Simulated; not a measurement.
# FeSnAg2S4, r2SCAN +U: a self-consistent calculation at fixed positions

Program: an electronic-structure code (development build), plane waves with its own PAW datasets. The cell is strained, with displaced atoms. It was generated, and needn't be a real material.

## Input

Lengths are in Å, energies in eV and positions fractional. Keys for the starting density, mixing and convergence are left out.

```yaml
crystal:
  lattice:
    - [0.000105, 5.817444, -0.002717]
    - [5.822477, 0.000105, -0.001354]
    - [2.912584, 2.911368, -5.562065]
  atoms:
    - { symbol: Fe, position: [0.994888, 0.993498, 0.001987] }
    - { symbol: Sn, position: [0.496022, 0.489227, 0.004414] }
    - { symbol: Ag, position: [0.261424, 0.747155, 0.491132] }
    - { symbol: Ag, position: [0.734214, 0.248118, 0.499657] }
    - { symbol: S, position: [0.375279, 0.37554, 0.737383] }
    - { symbol: S, position: [0.606328, 0.103457, 0.273584] }
    - { symbol: S, position: [0.888197, 0.908529, 0.728114] }
    - { symbol: S, position: [0.126863, 0.629529, 0.261157] }
kpoints:
  mp_grid: { grid: [4, 4, 3], shift: [0.0, 0.5, 0.5] }
magnetization:
  spin_polarized: true
scf:
  occupations: { method: fermi_dirac, width: 0.0153 }
hamiltonian:
  pseudopotentials: { kind: paw }
  xc: r2scan
  hubbard:
    projectors: atomic
    sites: [{ species: Fe, l: d, u: 3.77, j: 0.52 }]
basis:
  ecutwfc: 500
```

## Result

- Free energy: -29356.7599 eV per cell, -3669.5950 eV per atom (its zero depends on the PAW datasets)
- Energy extrapolated to zero smearing: -29356.7599 eV per cell
- Valence electrons: 92
- k-points at the start of the run: 24
- Spin: collinear
- Total spin moment of the cell: about 4.0 μB

Electrons near each atom are the smooth valence density's integral over a sphere (radii in Å: Fe 1.40, Sn 1.40, Ag 1.40, S 1.32). The spheres may overlap, only waves up to 11 Å⁻¹ are summed, and the values aren't ionic charges. The spin moments are the program's own, from other spheres that don't overlap.

| Atom | Electrons | Spin moment, μB |
|---|---|---|
| Fe 1 | 14.93 | 3.56 |
| Sn 2 | 12.08 | 0.00 |
| Ag 3 | 18.29 | 0.02 |
| Ag 4 | 18.23 | 0.02 |
| S 5 | 5.41 | 0.02 |
| S 6 | 5.45 | 0.02 |
| S 7 | 5.34 | 0.03 |
| S 8 | 5.40 | 0.02 |

Eigenvalues of the Hubbard occupation matrices (spin up; spin down):

- Fe 1 3d: 0.99 1.00 1.00 1.00 1.00; 0.06 0.08 0.11 0.20 0.97

Long-wave Fourier components of the smooth valence density, as its integral over the cell times exp(-iG·r), in electrons:

| h k l | d, Å | Re | Im |
|---|---|---|---|
| 0 0 1 | 5.560 | -9.76 | -1.43 |
| 0 1 1 | 5.159 | 4.46 | 0.21 |
| 0 1 0 | 5.157 | 3.77 | -0.36 |
| 1 0 1 | 5.157 | 4.56 | 0.64 |
| 1 0 0 | 5.153 | -0.18 | -0.58 |
| 1 1 1 | 4.115 | -7.26 | 0.00 |
| 1 -1 0 | 4.115 | -7.24 | 0.00 |
| 1 1 2 | 3.309 | 47.1 | -8.99 |
| 1 -1 1 | 3.308 | 47.0 | 12.0 |
| 1 -1 -1 | 3.307 | 47.7 | -13.1 |
| 1 1 0 | 3.306 | 47.6 | 14.5 |
| 0 1 2 | 3.127 | 1.51 | 0.11 |
| 1 0 2 | 3.127 | 2.40 | 0.19 |
| 0 1 -1 | 3.126 | 1.44 | -0.19 |

This state isn't known to be the ground state.
